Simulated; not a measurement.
# CaAuBi, PBE: a self-consistent calculation at fixed positions

Program: an electronic-structure code (development build), plane waves with its own PAW datasets. The cell matches entry 1510599 of the Crystallography Open Database, at 1.038 times its volume per atom.

## Input

Lengths are in Å, energies in eV and positions fractional. Keys for the starting density, mixing and convergence are left out.

```yaml
crystal:
  lattice:
    - [0.0, 3.468641, 3.468641]
    - [3.468641, 0.0, 3.468641]
    - [3.468641, 3.468641, 0.0]
  atoms:
    - { symbol: Ca, position: [0.0, 0.0, 0.0] }
    - { symbol: Au, position: [0.25, 0.25, 0.25] }
    - { symbol: Bi, position: [0.5, 0.5, 0.5] }
kpoints:
  mp_grid: { grid: [5, 5, 5], shift: [0.0, 0.0, 0.0] }
magnetization:
  spin_polarized: false
scf:
  occupations: { method: fermi_dirac }
  lower_state_search: "off"
hamiltonian:
  pseudopotentials: { kind: paw }
  xc: pbe
basis:
  ecutwfc: 420
```

## Result

- Free energy: -27364.9093 eV per cell, -9121.6364 eV per atom (its zero depends on the PAW datasets)
- Energy extrapolated to zero smearing: -27364.8953 eV per cell
- Valence electrons: 44
- k-points at the start of the run: 10
- Spin: not polarised

Electrons near each atom are the smooth valence density's integral over a sphere (radii in Å: Ca 1.40, Au 1.40, Bi 1.40). The spheres may overlap, only waves up to 11 Å⁻¹ are summed, and the values aren't ionic charges.

| Atom | Electrons |
|---|---|
| Ca 1 | 8.46 |
| Au 2 | 17.88 |
| Bi 3 | 12.88 |

Long-wave Fourier components of the smooth valence density, as the integral over the cell of the density times exp(-iG·r), in electrons:

| h k l | d, Å | Re | Im |
|---|---|---|---|
| 0 0 1 | 4.005 | -3.35 | -14.4 |
| 0 1 0 | 4.005 | -3.35 | -14.4 |
| 1 0 0 | 4.005 | -3.35 | -14.4 |
| 1 1 1 | 4.005 | -3.35 | 14.4 |
| 0 1 1 | 3.469 | 2.21 | 0.00 |
| 1 0 1 | 3.469 | 2.21 | 0.00 |
| 1 1 0 | 3.469 | 2.21 | 0.00 |
| 1 2 1 | 2.453 | 20.2 | 0.00 |
| 2 1 1 | 2.453 | 20.2 | 0.00 |
| 0 1 -1 | 2.453 | 20.2 | 0.00 |
| 1 0 -1 | 2.453 | 20.2 | 0.00 |
| 1 1 2 | 2.453 | 20.2 | 0.00 |
| 1 -1 0 | 2.453 | 20.2 | 0.00 |
| 0 1 2 | 2.092 | -0.88 | 7.49 |

This state isn't known to be the ground state.
